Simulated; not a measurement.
# YbIn5Co, LDA: a self-consistent calculation at fixed positions

Program: an electronic-structure code (development build), plane waves with its own PAW datasets. The cell is disordered. It was generated, and needn't be a real material.

## Input

Lengths are in Å, energies in eV and positions fractional. Keys for the starting density, mixing and convergence are left out.

```yaml
crystal:
  lattice:
    - [5.015116, -0.028178, 0.674634]
    - [1.446633, 5.405304, -2.358195]
    - [0.474392, 4.769937, 4.009788]
  atoms:
    - { symbol: Yb, position: [0.823587, 0.545271, 0.101675] }
    - { symbol: In, position: [0.763359, 0.092726, 0.695344] }
    - { symbol: In, position: [0.931147, 0.700461, 0.547214] }
    - { symbol: In, position: [0.398298, 0.355167, 0.927118] }
    - { symbol: In, position: [0.302267, 0.346895, 0.431742] }
    - { symbol: In, position: [0.437548, 0.872854, 0.322319] }
    - { symbol: Co, position: [0.284817, 0.864943, 0.778431] }
kpoints:
  mp_grid: { grid: [4, 4, 3], shift: [0.0, 0.0, 0.0] }
magnetization:
  spin_polarized: false
scf:
  occupations: { method: fermi_dirac, width: 0.034 }
  lower_state_search: "off"
hamiltonian:
  pseudopotentials: { kind: paw }
  xc: lda
basis:
  ecutwfc: 420
```

## Result

- Free energy: -45908.1083 eV per cell, -6558.3012 eV per atom (its zero depends on the PAW datasets)
- Energy extrapolated to zero smearing: -45908.0969 eV per cell
- Valence electrons: 106
- k-points at the start of the run: 26
- Spin: not polarised

Electrons near each atom are the smooth valence density's integral over a sphere (radii in Å: Yb 1.40, In 1.40, Co 1.39). The spheres may overlap, only waves up to 11 Å⁻¹ are summed, and the values aren't ionic charges.

| Atom | Electrons |
|---|---|
| Yb 1 | 22.09 |
| In 2 | 11.55 |
| In 3 | 11.56 |
| In 4 | 11.55 |
| In 5 | 11.60 |
| In 6 | 11.54 |
| Co 7 | 16.33 |

Long-wave Fourier components of the smooth valence density, as its integral over the cell times exp(-iG·r), in electrons:

| h k l | d, Å | Re | Im |
|---|---|---|---|
| 0 0 1 | 5.565 | 0.73 | 6.66 |
| 0 1 0 | 5.386 | -9.38 | 12.2 |
| 0 1 1 | 5.137 | -15.9 | 18.2 |
| 1 0 0 | 4.960 | -5.18 | -1.83 |
| 1 1 1 | 3.983 | -12.6 | 8.16 |
| 1 1 0 | 3.897 | -13.5 | -3.15 |
| 1 0 1 | 3.873 | 7.21 | 9.53 |
| 1 0 -1 | 3.553 | -11.4 | 7.85 |
| 1 -1 0 | 3.442 | -9.38 | -21.5 |
| 1 -1 -1 | 3.260 | 2.52 | -8.75 |
| 0 1 -1 | 3.234 | -14.6 | -21.1 |
| 0 1 2 | 3.073 | -20.7 | 3.00 |
| 0 2 1 | 2.982 | 13.2 | -10.0 |
| 1 1 2 | 2.831 | -24.3 | 25.6 |

This state isn't known to be the ground state.
